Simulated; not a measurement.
# Fe2Ni2Ge2, PBE +U with spin-orbit coupling: a self-consistent calculation at fixed positions

Program: an electronic-structure code (development build), plane waves with its own PAW datasets. The cell is a known structure type with other elements put in, at an estimated volume. It was generated, and needn't be a real material.

## Input

Lengths are in Å, energies in eV and positions fractional. Keys for the starting density, mixing and convergence are left out.

```yaml
crystal:
  lattice:
    - [0.0, 3.529261, 0.0]
    - [4.794425, -1.764631, 0.0]
    - [-1.092254, 1.764631, -4.810833]
  atoms:
    - { symbol: Fe, position: [0.19929, 0.80653, 0.40795] }
    - { symbol: Fe, position: [0.80071, 0.19347, 0.59205] }
    - { symbol: Ni, position: [0.4405, 0.65864, 0.77764] }
    - { symbol: Ni, position: [0.5595, 0.34136, 0.22236] }
    - { symbol: Ge, position: [0.15497, 0.11527, 0.80533] }
    - { symbol: Ge, position: [0.84503, 0.88473, 0.19467] }
kpoints:
  mp_grid: { grid: [6, 4, 4], shift: [0.5, 0.0, 0.0] }
magnetization:
  noncollinear: true
  spin_orbit: true
scf:
  occupations: { method: gaussian, width: 0.0793 }
hamiltonian:
  pseudopotentials: { kind: paw_fr }
  xc: pbe
  hubbard:
    projectors: all-electron-ortho-atomic
    sites: [{ species: Fe, l: d, u: 7.17, j: 0.56 }]
basis:
  ecutwfc: 420
```

## Result

- Free energy: -29217.5465 eV per cell, -4869.5911 eV per atom (its zero depends on the PAW datasets)
- Energy extrapolated to zero smearing: -29217.5411 eV per cell
- Valence electrons: 96
- k-points at the start of the run: 48
- Spin: spinor wavefunctions, with every site's spin moment under 0.01 μB

Electrons near each atom are the smooth valence density's integral over a sphere (radii in Å: Fe 1.40, Ni 1.38, Ge 1.40). The spheres may overlap, only waves up to 11 Å⁻¹ are summed, and the values aren't ionic charges.

| Atom | Electrons |
|---|---|
| Fe 1 | 16.37 |
| Fe 2 | 16.37 |
| Ni 3 | 17.32 |
| Ni 4 | 17.32 |
| Ge 5 | 13.74 |
| Ge 6 | 13.74 |

Eigenvalues of the Hubbard occupation matrices (spin and orbital together):

- Fe 1 3d: 0.07 0.07 0.80 0.80 0.86 0.86 0.90 0.90 0.93 0.93
- Fe 2 3d: 0.07 0.07 0.80 0.80 0.86 0.86 0.90 0.90 0.93 0.93

Long-wave Fourier components of the smooth valence density, as its integral over the cell times exp(-iG·r), in electrons:

| h k l | d, Å | Re | Im |
|---|---|---|---|
| 0 0 1 | 4.811 | -9.77 | 0.00 |
| 0 1 0 | 4.675 | 9.94 | 0.00 |
| 0 1 -1 | 3.800 | -6.88 | 0.00 |
| 1 0 0 | 3.201 | -7.40 | 0.00 |
| 1 -1 1 | 3.201 | -7.40 | 0.00 |
| 1 0 1 | 3.051 | 6.18 | 0.00 |
| 1 -1 0 | 3.051 | 6.18 | 0.00 |
| 0 1 1 | 3.034 | -3.04 | 0.00 |
| 0 0 2 | 2.405 | -27.5 | 0.00 |
| 1 0 -1 | 2.396 | -17.1 | 0.00 |
| 1 -1 2 | 2.396 | -17.1 | 0.00 |
| 0 1 -2 | 2.362 | 21.9 | 0.00 |
| 1 1 0 | 2.362 | 36.8 | 0.00 |
| 1 -2 1 | 2.362 | 36.8 | 0.00 |

A later search on this cell and these settings reached a lower state, so the state above isn't the ground state.
